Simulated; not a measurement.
# N4W2H, r2SCAN: a self-consistent calculation at fixed positions

Program: an electronic-structure code (development build), plane waves with its own PAW datasets. The cell is a crystal's, with a point defect. It was generated, and needn't be a real material.

## Input

Lengths are in Å, energies in eV and positions fractional. Keys for the starting density, mixing and convergence are left out.

```yaml
crystal:
  lattice:
    - [3.95544, 0.005961, 0.014089]
    - [0.005961, 3.919632, -0.030262]
    - [0.014089, -0.030262, 3.952242]
  atoms:
    - { symbol: "N", position: [0.477214, 0.49614, 0.514152] }
    - { symbol: "N", position: [0.523528, 0.991539, 0.952344] }
    - { symbol: "N", position: [0.016168, 0.528519, 0.000626] }
    - { symbol: "N", position: [0.027314, 0.015681, 0.498842] }
    - { symbol: W, position: [0.517122, 0.506166, 0.028214] }
    - { symbol: H, position: [0.011369, 0.510658, 0.488567] }
    - { symbol: W, position: [0.503057, 0.045047, 0.514139] }
kpoints:
  mp_grid: { grid: [5, 5, 5], shift: [0.5, 0.5, 0.5] }
magnetization:
  spin_polarized: false
scf:
  occupations: { method: fermi_dirac }
  lower_state_search: "off"
hamiltonian:
  pseudopotentials: { kind: paw }
  xc: r2scan
total_charge: -1
basis:
  ecutwfc: 500
```

## Result

- Free energy: -22328.6277 eV per cell, -3189.8040 eV per atom (its zero depends on the PAW datasets)
- Energy extrapolated to zero smearing: -22328.5999 eV per cell
- Valence electrons: 50
- k-points at the start of the run: 63
- Spin: not polarised

Electrons near each atom are the smooth valence density's integral over a sphere (radii in Å: N 1.02, W 1.40, H 0.66). The spheres may overlap, only waves up to 11 Å⁻¹ are summed, and the values aren't ionic charges.

| Atom | Electrons |
|---|---|
| N 1 | 5.60 |
| N 2 | 5.58 |
| N 3 | 5.00 |
| N 4 | 5.04 |
| W 5 | 13.87 |
| H 6 | 0.45 |
| W 7 | 14.37 |

Long-wave Fourier components of the smooth valence density, as its integral over the cell times exp(-iG·r), in electrons:

| h k l | d, Å | Re | Im |
|---|---|---|---|
| 1 0 0 | 3.955 | -17.8 | 0.02 |
| 0 0 1 | 3.952 | -0.88 | 0.63 |
| 0 1 0 | 3.919 | -0.93 | -1.80 |
| 1 0 1 | 2.806 | -0.19 | 1.05 |
| 0 1 -1 | 2.804 | -12.8 | 0.77 |
| 1 1 0 | 2.788 | -0.25 | 1.96 |
| 1 0 -1 | 2.786 | -0.22 | 2.51 |
| 1 -1 0 | 2.780 | -0.21 | -1.73 |
| 0 1 1 | 2.762 | -12.3 | 5.71 |
| 1 -1 1 | 2.291 | -0.14 | -0.65 |
| 1 1 -1 | 2.285 | 0.42 | 0.78 |
| 1 1 1 | 2.272 | -0.34 | -2.93 |
| 1 -1 -1 | 2.257 | 0.07 | 3.03 |
| 2 0 0 | 1.978 | 16.0 | -2.14 |

This state isn't known to be the ground state.
